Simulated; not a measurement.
# Mg6Tb2, PBE: a self-consistent calculation at fixed positions

Program: an electronic-structure code (development build), plane waves with its own PAW datasets. The cell is disordered. It was generated, and needn't be a real material.

## Input

Lengths are in Å, energies in eV and positions fractional. Keys for the starting density, mixing and convergence are left out.

```yaml
crystal:
  lattice:
    - [6.533691, -0.344449, -0.304574]
    - [-0.306785, 5.213557, -1.289141]
    - [0.399399, -0.476856, 6.553802]
  atoms:
    - { symbol: Mg, position: [0.569016, 0.288263, 0.318587] }
    - { symbol: Mg, position: [0.530479, 0.239792, 0.872001] }
    - { symbol: Tb, position: [0.339621, 0.808357, 0.455823] }
    - { symbol: Tb, position: [0.92005, 0.90732, 0.78996] }
    - { symbol: Mg, position: [0.508223, 0.785892, 0.002025] }
    - { symbol: Mg, position: [0.131127, 0.483557, 0.003069] }
    - { symbol: Mg, position: [0.017591, 0.308333, 0.4419] }
    - { symbol: Mg, position: [0.826739, 0.736942, 0.287912] }
kpoints:
  mp_grid: { grid: [3, 4, 3], shift: [0.5, 0.5, 0.0] }
magnetization:
  spin_polarized: false
scf:
  occupations: { method: fermi_dirac }
  lower_state_search: "off"
hamiltonian:
  pseudopotentials: { kind: paw }
  xc: pbe
basis:
  ecutwfc: 420
```

## Result

- Free energy: -31418.4668 eV per cell, -3927.3084 eV per atom (its zero depends on the PAW datasets)
- Energy extrapolated to zero smearing: -31417.5477 eV per cell
- Valence electrons: 98
- k-points at the start of the run: 18
- Spin: not polarised

Electrons near each atom are the smooth valence density's integral over a sphere (radii in Å: Mg 1.40, Tb 1.40). The spheres may overlap, only waves up to 11 Å⁻¹ are summed, and the values aren't ionic charges.

| Atom | Electrons |
|---|---|
| Mg 1 | 8.92 |
| Mg 2 | 8.94 |
| Tb 3 | 16.88 |
| Tb 4 | 16.84 |
| Mg 5 | 9.03 |
| Mg 6 | 8.92 |
| Mg 7 | 8.84 |
| Mg 8 | 8.97 |

Long-wave Fourier components of the smooth valence density, as its integral over the cell times exp(-iG·r), in electrons:

| h k l | d, Å | Re | Im |
|---|---|---|---|
| 1 0 0 | 6.519 | -1.12 | 0.30 |
| 0 0 1 | 6.254 | -1.85 | -2.50 |
| 0 1 0 | 5.087 | 6.60 | 14.2 |
| 0 1 -1 | 4.735 | -4.30 | -16.0 |
| 1 0 -1 | 4.542 | -1.39 | -2.11 |
| 1 0 1 | 4.484 | -4.63 | 15.8 |
| 1 -1 0 | 4.211 | -4.87 | 3.83 |
| 1 -1 1 | 3.985 | 8.97 | 14.4 |
| 1 1 0 | 3.836 | 1.46 | 8.77 |
| 1 1 -1 | 3.694 | 3.54 | 10.9 |
| 0 1 1 | 3.454 | -3.59 | 12.2 |
| 2 0 0 | 3.259 | 22.5 | 9.53 |
| 1 -1 -1 | 3.147 | 9.22 | -6.70 |
| 0 1 -2 | 3.136 | -15.7 | -1.06 |

This state isn't known to be the ground state.
